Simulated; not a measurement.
# Mn2In2Ni4, PBE: a self-consistent calculation at fixed positions

Program: an electronic-structure code (development build), plane waves with its own PAW datasets. The cell is strained, with displaced atoms. It was generated, and needn't be a real material.

## Input

Lengths are in Å, energies in eV and positions fractional. Keys for the starting density, mixing and convergence are left out.

```yaml
crystal:
  lattice:
    - [-3.105042, -0.003294, 3.103442]
    - [3.107863, -0.002724, 3.106263]
    - [0.000571, 6.212436, -0.006018]
  atoms:
    - { symbol: Mn, position: [0.992179, 0.992965, 0.501741] }
    - { symbol: Mn, position: [0.494667, 0.530523, 0.000439] }
    - { symbol: In, position: [0.99097, 0.013503, 0.975423] }
    - { symbol: In, position: [0.491282, 0.497069, 0.496778] }
    - { symbol: Ni, position: [0.991831, 0.490764, 0.24524] }
    - { symbol: Ni, position: [0.471263, 0.018532, 0.743447] }
    - { symbol: Ni, position: [0.991418, 0.509492, 0.746847] }
    - { symbol: Ni, position: [0.52589, 0.005622, 0.235898] }
kpoints:
  mp_grid: { grid: [4, 4, 3], shift: [0.0, 0.0, 0.5] }
magnetization:
  spin_polarized: false
scf:
  occupations: { method: fermi_dirac }
  lower_state_search: "off"
hamiltonian:
  pseudopotentials: { kind: paw }
  xc: pbe
basis:
  ecutwfc: 420
```

## Result

- Free energy: -42349.4899 eV per cell, -5293.6862 eV per atom (its zero depends on the PAW datasets)
- Energy extrapolated to zero smearing: -42349.1431 eV per cell
- Valence electrons: 128
- k-points at the start of the run: 26
- Spin: not polarised

Electrons near each atom are the smooth valence density's integral over a sphere (radii in Å: Mn 1.40, In 1.40, Ni 1.38). The spheres may overlap, only waves up to 11 Å⁻¹ are summed, and the values aren't ionic charges.

| Atom | Electrons |
|---|---|
| Mn 1 | 14.18 |
| Mn 2 | 14.21 |
| In 3 | 11.61 |
| In 4 | 11.55 |
| Ni 5 | 17.52 |
| Ni 6 | 17.62 |
| Ni 7 | 17.61 |
| Ni 8 | 17.53 |

Long-wave Fourier components of the smooth valence density, as its integral over the cell times exp(-iG·r), in electrons:

| h k l | d, Å | Re | Im |
|---|---|---|---|
| 0 0 1 | 6.212 | 0.83 | 1.67 |
| 0 1 0 | 4.394 | 0.12 | -0.43 |
| 1 0 0 | 4.390 | 0.41 | 1.59 |
| 0 1 -1 | 3.590 | -4.45 | -0.53 |
| 1 0 -1 | 3.588 | -11.1 | -1.33 |
| 0 1 1 | 3.585 | -5.31 | 2.72 |
| 1 0 1 | 3.583 | -1.28 | 2.02 |
| 1 -1 0 | 3.107 | -18.2 | 0.04 |
| 0 0 2 | 3.106 | -18.7 | -2.59 |
| 1 1 0 | 3.105 | -18.4 | 0.07 |
| 1 1 -1 | 2.780 | -2.81 | -3.64 |
| 1 -1 -1 | 2.779 | -8.11 | 1.71 |
| 1 -1 1 | 2.778 | 5.78 | 4.74 |
| 1 1 1 | 2.775 | 1.06 | -2.31 |

This state isn't known to be the ground state.
